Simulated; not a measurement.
# N5Cr4, r2SCAN: a self-consistent calculation at fixed positions

Program: an electronic-structure code (development build), plane waves with its own PAW datasets. The cell is a known structure type with other elements put in, at an estimated volume. It was generated, and needn't be a real material.

## Input

Lengths are in Å, energies in eV and positions fractional. Keys for the starting density, mixing and convergence are left out.

```yaml
crystal:
  lattice:
    - [0.0, 0.0, 4.036997]
    - [3.227813, -3.227813, 2.018498]
    - [3.227813, 3.227813, -2.018498]
  atoms:
    - { symbol: "N", position: [0.5, 0.0, 0.0] }
    - { symbol: "N", position: [0.3, 0.8, 0.4] }
    - { symbol: "N", position: [0.1, 0.6, 0.8] }
    - { symbol: "N", position: [0.7, 0.2, 0.6] }
    - { symbol: "N", position: [0.9, 0.4, 0.2] }
    - { symbol: Cr, position: [0.2, 0.2, 0.6], spin: -3.0 }
    - { symbol: Cr, position: [0.4, 0.4, 0.2], spin: 3.0 }
    - { symbol: Cr, position: [0.8, 0.8, 0.4], spin: -3.0 }
    - { symbol: Cr, position: [0.6, 0.6, 0.8], spin: -3.0 }
kpoints:
  mp_grid: { grid: [5, 4, 4], shift: [0.5, 0.0, 0.0] }
magnetization:
  spin_polarized: true
scf:
  occupations: { method: fermi_dirac, width: 0.0284 }
hamiltonian:
  pseudopotentials: { kind: paw }
  xc: r2scan
basis:
  ecutwfc: 500
```

## Result

- Free energy: -15459.1070 eV per cell, -1717.6786 eV per atom (its zero depends on the PAW datasets)
- Energy extrapolated to zero smearing: -15459.1007 eV per cell
- Valence electrons: 81
- k-points at the start of the run: 42
- Spin: collinear
- Total spin moment of the cell: about -3.6 μB

Electrons near each atom are the smooth valence density's integral over a sphere (radii in Å: N 1.02, Cr 1.40). The spheres may overlap, only waves up to 11 Å⁻¹ are summed, and the values aren't ionic charges. The spin moments are the program's own, from other spheres that don't overlap.

| Atom | Electrons | Spin moment, μB |
|---|---|---|
| N 1 | 4.81 | 0.57 |
| N 2 | 5.01 | 0.14 |
| N 3 | 5.01 | 0.13 |
| N 4 | 5.01 | 0.16 |
| N 5 | 5.02 | 0.07 |
| Cr 6 | 14.18 | -2.02 |
| Cr 7 | 14.19 | 1.92 |
| Cr 8 | 14.17 | -2.00 |
| Cr 9 | 14.17 | -2.01 |

Long-wave Fourier components of the smooth valence density, as its integral over the cell times exp(-iG·r), in electrons:

| h k l | d, Å | Re | Im |
|---|---|---|---|
| 0 0 1 | 4.565 | -11.4 | -0.01 |
| 0 1 0 | 4.565 | -11.4 | 0.00 |
| 1 1 -1 | 3.423 | -9.96 | 0.01 |
| 1 0 0 | 3.423 | -9.96 | -0.01 |
| 1 0 -1 | 3.423 | -9.97 | 0.00 |
| 1 1 0 | 3.423 | -9.97 | 0.00 |
| 0 1 -1 | 3.228 | -9.73 | -0.01 |
| 0 1 1 | 3.228 | -9.75 | 0.02 |
| 1 1 -2 | 2.348 | -7.63 | 0.00 |
| 1 2 -1 | 2.348 | 17.6 | -0.01 |
| 1 -1 0 | 2.348 | 17.6 | 0.01 |
| 1 0 1 | 2.348 | -7.63 | 0.01 |
| 1 0 -2 | 2.348 | 17.7 | 0.01 |
| 1 1 1 | 2.348 | 17.7 | -0.01 |

This state isn't known to be the ground state.
